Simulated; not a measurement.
# Zr2Br2, LDA with spin-orbit coupling: a self-consistent calculation at fixed positions

Program: an electronic-structure code (development build), plane waves with its own PAW datasets. The cell is strained, with displaced atoms. It was generated, and needn't be a real material.

## Input

Lengths are in Å, energies in eV and positions fractional. Keys for the starting density, mixing and convergence are left out.

```yaml
crystal:
  lattice:
    - [3.441467, 0.046952, -0.025874]
    - [-1.680072, 3.001421, 0.138562]
    - [-1.776291, 1.372284, 8.866725]
  atoms:
    - { symbol: Zr, position: [0.236011, 0.839296, 0.637659] }
    - { symbol: Zr, position: [0.76605, 0.214435, 0.371898] }
    - { symbol: Br, position: [0.370378, 0.658802, 0.195916] }
    - { symbol: Br, position: [0.697315, 0.387865, 0.882022] }
kpoints:
  mp_grid: { grid: [6, 6, 2], shift: [0.5, 0.0, 0.5] }
magnetization:
  noncollinear: true
  spin_orbit: true
scf:
  occupations: { method: cold, width: 0.1852 }
hamiltonian:
  pseudopotentials: { kind: paw_fr }
  xc: lda
basis:
  ecutwfc: 420
```

## Result

- Free energy: -13548.2644 eV per cell, -3387.0661 eV per atom (its zero depends on the PAW datasets)
- Energy extrapolated to zero smearing: -13548.2611 eV per cell
- Valence electrons: 38
- k-points at the start of the run: 36
- Spin: spinor wavefunctions, with every site's spin moment under 0.01 μB

Electrons near each atom are the smooth valence density's integral over a sphere (radii in Å: Zr 1.40, Br 1.40). The spheres may overlap, only waves up to 11 Å⁻¹ are summed, and the values aren't ionic charges.

| Atom | Electrons |
|---|---|
| Zr 1 | 9.92 |
| Zr 2 | 10.27 |
| Br 3 | 6.38 |
| Br 4 | 6.08 |

Long-wave Fourier components of the smooth valence density, as its integral over the cell times exp(-iG·r), in electrons:

| h k l | d, Å | Re | Im |
|---|---|---|---|
| 0 0 1 | 8.787 | -7.91 | -1.23 |
| 0 0 2 | 4.394 | -4.56 | 1.93 |
| 1 0 0 | 3.015 | -1.71 | 0.69 |
| 0 1 1 | 2.996 | -9.48 | 1.64 |
| 0 1 0 | 2.967 | 0.78 | -0.25 |
| 1 -1 -1 | 2.953 | -2.36 | -0.45 |
| 1 0 -1 | 2.931 | -6.84 | -0.20 |
| 0 0 3 | 2.929 | 5.11 | 2.85 |
| 1 -1 0 | 2.847 | -11.2 | -1.44 |
| 1 0 1 | 2.779 | 2.72 | 1.88 |
| 1 -1 -2 | 2.753 | 2.35 | -0.18 |
| 0 1 2 | 2.720 | 12.5 | -4.67 |
| 0 1 -1 | 2.657 | -0.09 | -0.99 |
| 1 0 -2 | 2.593 | 13.4 | 1.59 |

This state isn't known to be the ground state.
